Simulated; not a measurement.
# Lu2O2Cl2, HSE06: a self-consistent calculation at fixed positions

Program: an electronic-structure code (development build), plane waves with its own PAW datasets. The cell is a known structure type with other elements put in, at an estimated volume. It was generated, and needn't be a real material.

## Input

Lengths are in Å, energies in eV and positions fractional. Keys for the starting density, mixing and convergence are left out.

```yaml
crystal:
  lattice:
    - [3.984482, 0.0, 0.0]
    - [0.0, 3.984482, 0.0]
    - [0.0, 0.0, 6.745413]
  atoms:
    - { symbol: Lu, position: [0.0, 0.5, 0.18] }
    - { symbol: Lu, position: [0.5, 0.0, 0.82] }
    - { symbol: O, position: [0.0, 0.0, 0.0] }
    - { symbol: O, position: [0.5, 0.5, 0.0] }
    - { symbol: Cl, position: [0.0, 0.5, 0.64] }
    - { symbol: Cl, position: [0.5, 0.0, 0.36] }
kpoints:
  mp_grid: { grid: [3, 3, 2], shift: [0, 0, 0] }
magnetization:
  spin_polarized: false
scf:
  occupations: { method: fermi_dirac }
hamiltonian:
  pseudopotentials: { kind: paw }
  xc: hse06
basis:
  ecutwfc: 420
```

## Result

The hybrid ran on the mesh above. Its free energy and density were then corrected to a 5×5×3 mesh, by adding the change that a PBE run showed between the two meshes.

- Free energy: -32771.8494 eV per cell, -5461.9749 eV per atom (its zero depends on the PAW datasets)
- Valence electrons: 76
- k-points at the start of the run: 6
- Spin: not polarised

Electrons near each atom are the smooth valence density's integral over a sphere (radii in Å: Lu 1.40, O 0.95, Cl 1.28). The spheres may overlap, only waves up to 11 Å⁻¹ are summed, and the values aren't ionic charges.

| Atom | Electrons |
|---|---|
| Lu 1 | 22.69 |
| Lu 2 | 22.69 |
| O 3 | 5.71 |
| O 4 | 5.71 |
| Cl 5 | 6.26 |
| Cl 6 | 6.26 |

Long-wave Fourier components of the smooth valence density, as the integral over the cell of the density times exp(-iG·r), in electrons:

| h k l | d, Å | Re | Im |
|---|---|---|---|
| 0 0 1 | 6.745 | 23.1 | 0.00 |
| 0 1 1 | 3.431 | 0.00 | 26.8 |
| 0 1 -1 | 3.431 | 0.00 | -26.8 |
| 1 0 1 | 3.431 | 0.00 | -26.8 |
| 1 0 -1 | 3.431 | 0.00 | 26.8 |
| 0 0 2 | 3.373 | -14.8 | 0.00 |
| 1 1 0 | 2.817 | -30.7 | 0.00 |
| 1 -1 0 | 2.817 | -30.7 | 0.00 |
| 1 1 1 | 2.600 | -1.53 | 0.00 |
| 1 1 -1 | 2.600 | -1.53 | 0.00 |
| 1 -1 1 | 2.600 | -1.53 | 0.00 |
| 1 -1 -1 | 2.600 | -1.53 | 0.00 |
| 0 1 2 | 2.574 | 0.00 | 29.4 |
| 0 1 -2 | 2.574 | 0.00 | -29.4 |

This state isn't known to be the ground state.
